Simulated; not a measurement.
# Pd2Sc2, r2SCAN: a self-consistent calculation at fixed positions

Program: an electronic-structure code (development build), plane waves with its own PAW datasets. The cell is strained, with displaced atoms. It was generated, and needn't be a real material.

## Input

Lengths are in Å, energies in eV and positions fractional. Keys for the starting density, mixing and convergence are left out.

```yaml
crystal:
  lattice:
    - [3.308443, 0.009054, -3.299022]
    - [8.0e-05, 3.341129, -0.008974]
    - [3.307935, -0.008895, 3.298514]
  atoms:
    - { symbol: Pd, position: [0.024298, 0.972492, 0.005743] }
    - { symbol: Pd, position: [0.465677, 0.997043, 0.490419] }
    - { symbol: Sc, position: [0.997098, 0.465906, 0.479483] }
    - { symbol: Sc, position: [0.529957, 0.489094, 0.996316] }
kpoints:
  mp_grid: { grid: [4, 5, 4], shift: [0.5, 0.0, 0.5] }
magnetization:
  spin_polarized: false
scf:
  occupations: { method: fermi_dirac }
  lower_state_search: "off"
hamiltonian:
  pseudopotentials: { kind: paw }
  xc: r2scan
basis:
  ecutwfc: 500
```

## Result

- Free energy: -18256.1811 eV per cell, -4564.0453 eV per atom (its zero depends on the PAW datasets)
- Energy extrapolated to zero smearing: -18256.1182 eV per cell
- Valence electrons: 58
- k-points at the start of the run: 40
- Spin: not polarised

Electrons near each atom are the smooth valence density's integral over a sphere (radii in Å: Pd 1.40, Sc 1.40). The spheres may overlap, only waves up to 11 Å⁻¹ are summed, and the values aren't ionic charges.

| Atom | Electrons |
|---|---|
| Pd 1 | 17.39 |
| Pd 2 | 17.39 |
| Sc 3 | 9.54 |
| Sc 4 | 9.51 |

Long-wave Fourier components of the smooth valence density, as its integral over the cell times exp(-iG·r), in electrons:

| h k l | d, Å | Re | Im |
|---|---|---|---|
| 1 0 0 | 4.672 | 0.32 | -3.75 |
| 0 0 1 | 4.671 | 0.08 | -2.34 |
| 0 1 0 | 3.341 | 11.6 | 0.48 |
| 1 0 1 | 3.308 | 11.0 | 1.20 |
| 1 0 -1 | 3.299 | 11.5 | 2.69 |
| 1 1 0 | 2.723 | 0.39 | -4.22 |
| 0 1 -1 | 2.723 | -0.24 | 2.92 |
| 1 -1 0 | 2.713 | -0.43 | -5.81 |
| 0 1 1 | 2.713 | -0.38 | 2.03 |
| 1 1 -1 | 2.354 | 28.0 | 1.91 |
| 1 1 1 | 2.351 | 27.4 | 3.78 |
| 1 -1 1 | 2.351 | 27.1 | -2.38 |
| 1 -1 -1 | 2.341 | 27.1 | -4.27 |
| 2 0 0 | 2.336 | 26.4 | -0.55 |

This state isn't known to be the ground state.
